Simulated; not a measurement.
# B2Sn5Rh6, a composed functional: a self-consistent calculation at fixed positions

Program: an electronic-structure code (development build), plane waves with its own PAW datasets. The cell is strained, with displaced atoms. It was generated, and needn't be a real material.

## Input

Lengths are in Å, energies in eV and positions fractional. Keys for the starting density, mixing and convergence are left out.

```yaml
crystal:
  lattice:
    - [3.309931, 5.724821, 0.01731]
    - [-3.314702, 5.727576, 0.011027]
    - [0.005347, 0.013925, 5.617908]
  atoms:
    - { symbol: B, position: [0.983544, 0.009641, 0.496969] }
    - { symbol: Sn, position: [0.018245, 0.583347, 0.012059] }
    - { symbol: Sn, position: [0.589914, 0.41302, 0.993469] }
    - { symbol: Sn, position: [0.37404, 0.007229, 4.0e-06] }
    - { symbol: B, position: [0.018224, 0.997019, 0.986948] }
    - { symbol: Sn, position: [0.32464, 0.340895, 0.512205] }
    - { symbol: Sn, position: [0.641807, 0.720943, 0.494099] }
    - { symbol: Rh, position: [0.267179, 0.730331, 0.265367] }
    - { symbol: Rh, position: [0.740404, 0.987977, 0.746385] }
    - { symbol: Rh, position: [0.975935, 0.259255, 0.259429] }
    - { symbol: Rh, position: [0.262938, 0.742867, 0.744287] }
    - { symbol: Rh, position: [0.749504, 0.028298, 0.250033] }
    - { symbol: Rh, position: [0.010687, 0.246547, 0.73425] }
kpoints:
  mp_grid: { grid: [3, 3, 3], shift: [0.5, 0.0, 0.0] }
magnetization:
  spin_polarized: false
scf:
  occupations: { method: fermi_dirac }
  lower_state_search: "off"
hamiltonian:
  pseudopotentials: { kind: paw }
  xc: { exchange: r2scan, correlation: pbesol }
basis:
  ecutwfc: 500
```

## Result

- Free energy: -69096.9755 eV per cell, -5315.1520 eV per atom (its zero depends on the PAW datasets)
- Energy extrapolated to zero smearing: -69096.8931 eV per cell
- Valence electrons: 178
- k-points at the start of the run: 14
- Spin: not polarised

Electrons near each atom are the smooth valence density's integral over a sphere (radii in Å: B 1.15, Sn 1.40, Rh 1.40). The spheres may overlap, only waves up to 11 Å⁻¹ are summed, and the values aren't ionic charges.

| Atom | Electrons |
|---|---|
| B 1 | 3.15 |
| Sn 2 | 12.32 |
| Sn 3 | 12.40 |
| Sn 4 | 12.44 |
| B 5 | 3.06 |
| Sn 6 | 12.23 |
| Sn 7 | 12.25 |
| Rh 8 | 16.55 |
| Rh 9 | 16.50 |
| Rh 10 | 16.61 |
| Rh 11 | 16.62 |
| Rh 12 | 16.60 |
| Rh 13 | 16.60 |

Long-wave Fourier components of the smooth valence density, as its integral over the cell times exp(-iG·r), in electrons:

| h k l | d, Å | Re | Im |
|---|---|---|---|
| 0 1 0 | 5.736 | 14.3 | -0.81 |
| 1 0 0 | 5.732 | 11.4 | -3.39 |
| 1 1 0 | 5.726 | 15.9 | -0.69 |
| 0 0 1 | 5.618 | 6.88 | 0.21 |
| 1 0 1 | 4.021 | 7.01 | -2.26 |
| 1 1 1 | 4.020 | 4.62 | -5.43 |
| 0 1 1 | 4.015 | -1.92 | 0.71 |
| 0 1 -1 | 4.012 | 1.82 | -3.94 |
| 1 0 -1 | 4.004 | -0.26 | 0.60 |
| 1 1 -1 | 4.000 | 4.33 | 4.26 |
| 1 -1 0 | 3.312 | -16.6 | 37.3 |
| 1 2 0 | 3.309 | -14.8 | 22.1 |
| 2 1 0 | 3.306 | -16.7 | -26.3 |
| 0 2 0 | 2.868 | -13.8 | -1.15 |

This state isn't known to be the ground state.
